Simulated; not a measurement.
# Li9Al4, PBE: a self-consistent calculation at fixed positions

Program: an electronic-structure code (development build), plane waves with its own PAW datasets. The cell is strained, with displaced atoms. It was generated, and needn't be a real material.

## Input

Lengths are in Å, energies in eV and positions fractional. Keys for the starting density, mixing and convergence are left out.

```yaml
crystal:
  lattice:
    - [0.015726, 4.507401, 0.0098]
    - [-7.885053, -2.270152, 5.163174]
    - [1.665186, 0.017027, 5.211379]
  atoms:
    - { symbol: Li, position: [0.750876, 0.533573, 0.830585] }
    - { symbol: Li, position: [0.265924, 0.469622, 0.160768] }
    - { symbol: Al, position: [0.846313, 0.686425, 0.22672] }
    - { symbol: Al, position: [0.131942, 0.300476, 0.798725] }
    - { symbol: Li, position: [0.894332, 0.842719, 0.630103] }
    - { symbol: Li, position: [0.117813, 0.187459, 0.350739] }
    - { symbol: Li, position: [0.503004, 0.085479, 0.653739] }
    - { symbol: Li, position: [0.490561, 0.910846, 0.323055] }
    - { symbol: Al, position: [0.588984, 0.235026, 0.067083] }
    - { symbol: Al, position: [0.387627, 0.777522, 0.916006] }
    - { symbol: Li, position: [0.707734, 0.38357, 0.481692] }
    - { symbol: Li, position: [0.333074, 0.606032, 0.521805] }
    - { symbol: Li, position: [0.0163, 0.008218, 0.02814] }
kpoints:
  mp_grid: { grid: [4, 2, 4], shift: [0.5, 0.5, 0.0] }
magnetization:
  spin_polarized: false
scf:
  occupations: { method: fermi_dirac }
  lower_state_search: "off"
hamiltonian:
  pseudopotentials: { kind: paw }
  xc: pbe
basis:
  ecutwfc: 420
```

## Result

- Free energy: -3994.0115 eV per cell, -307.2317 eV per atom (its zero depends on the PAW datasets)
- Energy extrapolated to zero smearing: -3993.9543 eV per cell
- Valence electrons: 39
- k-points at the start of the run: 16
- Spin: not polarised

Electrons near each atom are the smooth valence density's integral over a sphere (radii in Å: Li 1.40, Al 1.40). The spheres may overlap, only waves up to 11 Å⁻¹ are summed, and the values aren't ionic charges.

| Atom | Electrons |
|---|---|
| Li 1 | 2.65 |
| Li 2 | 2.66 |
| Al 3 | 1.91 |
| Al 4 | 1.97 |
| Li 5 | 2.68 |
| Li 6 | 2.75 |
| Li 7 | 2.61 |
| Li 8 | 2.63 |
| Al 9 | 1.98 |
| Al 10 | 1.90 |
| Li 11 | 2.72 |
| Li 12 | 2.71 |
| Li 13 | 2.64 |

Long-wave Fourier components of the smooth valence density, as its integral over the cell times exp(-iG·r), in electrons:

| h k l | d, Å | Re | Im |
|---|---|---|---|
| 0 1 0 | 9.076 | -0.70 | -0.52 |
| 0 0 1 | 5.271 | -1.49 | -0.58 |
| 0 1 1 | 5.204 | -0.45 | -0.50 |
| 0 2 0 | 4.538 | 1.67 | 0.30 |
| 1 -1 0 | 4.380 | 1.82 | 0.06 |
| 1 0 0 | 4.369 | -1.32 | -0.27 |
| 0 1 -1 | 4.105 | 1.19 | 0.02 |
| 0 2 1 | 4.012 | 2.11 | -0.15 |
| 1 -2 0 | 3.624 | 1.39 | -0.33 |
| 1 1 0 | 3.606 | -0.17 | -0.80 |
| 1 0 1 | 3.489 | -0.92 | -0.76 |
| 1 -1 -1 | 3.468 | -1.44 | 0.35 |
| 1 -1 1 | 3.277 | 6.12 | -0.67 |
| 1 0 -1 | 3.251 | 6.16 | -0.54 |

This state isn't known to be the ground state.
